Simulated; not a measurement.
# Be8B2, a composed functional: a self-consistent calculation at fixed positions

Program: an electronic-structure code (development build), plane waves with its own PAW datasets. The cell matches entry 1511458 of the Crystallography Open Database, at 1.040 times its volume per atom.

## Input

Lengths are in Å, energies in eV and positions fractional. Keys for the starting density, mixing and convergence are left out.

```yaml
crystal:
  lattice:
    - [3.413202, 0.0, 0.0]
    - [0.0, 3.413202, 0.0]
    - [0.0, 0.0, 7.142498]
  atoms:
    - { symbol: Be, position: [0.0, 0.0, 0.0] }
    - { symbol: Be, position: [0.5, 0.5, 0.0] }
    - { symbol: Be, position: [0.0, 0.5, 0.481] }
    - { symbol: Be, position: [0.5, 0.0, 0.519] }
    - { symbol: B, position: [0.0, 0.5, 0.169] }
    - { symbol: B, position: [0.5, 0.0, 0.831] }
    - { symbol: Be, position: [0.0, 0.0, 0.304] }
    - { symbol: Be, position: [0.5, 0.5, 0.304] }
    - { symbol: Be, position: [0.5, 0.5, 0.696] }
    - { symbol: Be, position: [0.0, 0.0, 0.696] }
kpoints:
  mp_grid: { grid: [3, 3, 2], shift: [0, 0, 0] }
magnetization:
  spin_polarized: false
scf:
  occupations: { method: cold, width: 0.0169 }
hamiltonian:
  pseudopotentials: { kind: paw }
  xc:
    exchange: pbe
    correlation: pbe
    exx: { coeff: 0.371, omega: 0.32 }
basis:
  ecutwfc: 420
```

## Result

The hybrid ran on the mesh above. Its free energy and density were then corrected to a 5×5×3 mesh, by adding the change that a PBE run showed between the two meshes.

- Free energy: -1055.2160 eV per cell, -105.5216 eV per atom (its zero depends on the PAW datasets)
- Valence electrons: 22
- k-points at the start of the run: 6
- Spin: not polarised

Electrons near each atom are the smooth valence density's integral over a sphere (radii in Å: Be 1.31, B 1.15). The spheres may overlap, only waves up to 11 Å⁻¹ are summed, and the values aren't ionic charges.

| Atom | Electrons |
|---|---|
| Be 1 | 2.26 |
| Be 2 | 2.26 |
| Be 3 | 2.39 |
| Be 4 | 2.39 |
| B 5 | 3.09 |
| B 6 | 3.09 |
| Be 7 | 2.45 |
| Be 8 | 2.45 |
| Be 9 | 2.45 |
| Be 10 | 2.45 |

Long-wave Fourier components of the smooth valence density, as its integral over the cell times exp(-iG·r), in electrons:

| h k l | d, Å | Re | Im |
|---|---|---|---|
| 0 0 1 | 7.143 | 0.43 | 0.00 |
| 0 0 2 | 3.571 | -1.18 | 0.00 |
| 0 1 1 | 3.080 | 0.00 | 2.82 |
| 0 1 -1 | 3.080 | 0.00 | -2.82 |
| 1 0 1 | 3.080 | 0.00 | -2.82 |
| 1 0 -1 | 3.080 | 0.00 | 2.82 |
| 0 1 2 | 2.467 | 0.00 | 1.54 |
| 0 1 -2 | 2.467 | 0.00 | -1.54 |
| 1 0 2 | 2.467 | 0.00 | -1.54 |
| 1 0 -2 | 2.467 | 0.00 | 1.54 |
| 1 1 0 | 2.413 | -0.78 | 0.00 |
| 1 -1 0 | 2.413 | -0.78 | 0.00 |
| 0 0 3 | 2.381 | -1.07 | 0.00 |
| 1 1 1 | 2.287 | -0.25 | 0.00 |

This state isn't known to be the ground state.
